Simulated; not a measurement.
# Si2Nb, a composed functional: a self-consistent calculation at fixed positions

Program: an electronic-structure code (development build), plane waves with its own PAW datasets. The cell is a known structure type with other elements put in, then strained and with its atoms displaced. It was generated, and needn't be a real material.

## Input

Lengths are in Å, energies in eV and positions fractional. Keys for the starting density, mixing and convergence are left out.

```yaml
crystal:
  lattice:
    - [3.6991, -0.001947, 0.010504]
    - [-1.851236, 3.227778, -0.028413]
    - [0.011045, -0.02812, 3.867277]
  atoms:
    - { symbol: Si, position: [0.323264, 0.635323, 0.491658] }
    - { symbol: Si, position: [0.657753, 0.338598, 0.499275] }
    - { symbol: Nb, position: [0.993587, 0.022431, 0.007261] }
kpoints:
  mp_grid: { grid: [4, 4, 3], shift: [0, 0, 0] }
magnetization:
  spin_polarized: false
scf:
  occupations: { method: cold, width: 0.2818 }
hamiltonian:
  pseudopotentials: { kind: paw }
  xc:
    exchange: pbe
    correlation: pbe
    exx: { coeff: 0.107, omega: 0.262 }
basis:
  ecutwfc: 420
```

## Result

The hybrid ran on the mesh above. Its free energy and density were then corrected to a 6×6×5 mesh, by adding the change that a PBE run showed between the two meshes.

- Free energy: -5823.5375 eV per cell, -1941.1792 eV per atom (its zero depends on the PAW datasets)
- Valence electrons: 21
- k-points at the start of the run: 26
- Spin: not polarised

Electrons near each atom are the smooth valence density's integral over a sphere (radii in Å: Si 1.40, Nb 1.40). The spheres may overlap, only waves up to 11 Å⁻¹ are summed, and the values aren't ionic charges.

| Atom | Electrons |
|---|---|
| Si 1 | 4.22 |
| Si 2 | 4.21 |
| Nb 3 | 11.24 |

Long-wave Fourier components of the smooth valence density, as its integral over the cell times exp(-iG·r), in electrons:

| h k l | d, Å | Re | Im |
|---|---|---|---|
| 0 0 1 | 3.867 | 4.73 | -0.52 |
| 0 1 0 | 3.227 | 5.61 | -1.20 |
| 1 -1 0 | 3.211 | 6.12 | 1.37 |
| 1 0 0 | 3.208 | 5.94 | 0.21 |
| 0 1 -1 | 2.495 | 5.98 | -0.47 |
| 1 -1 1 | 2.485 | 5.67 | 0.71 |
| 1 0 -1 | 2.472 | 5.78 | 0.48 |
| 1 0 1 | 2.466 | 5.72 | 0.01 |
| 0 1 1 | 2.460 | 5.77 | -0.90 |
| 1 -1 -1 | 2.456 | 5.39 | 1.16 |
| 0 0 2 | 1.933 | 3.46 | -0.29 |
| 1 -2 0 | 1.860 | 2.80 | 1.02 |
| 1 1 0 | 1.859 | 2.97 | -0.34 |
| 2 -1 0 | 1.849 | 2.79 | 0.68 |

This state isn't known to be the ground state.
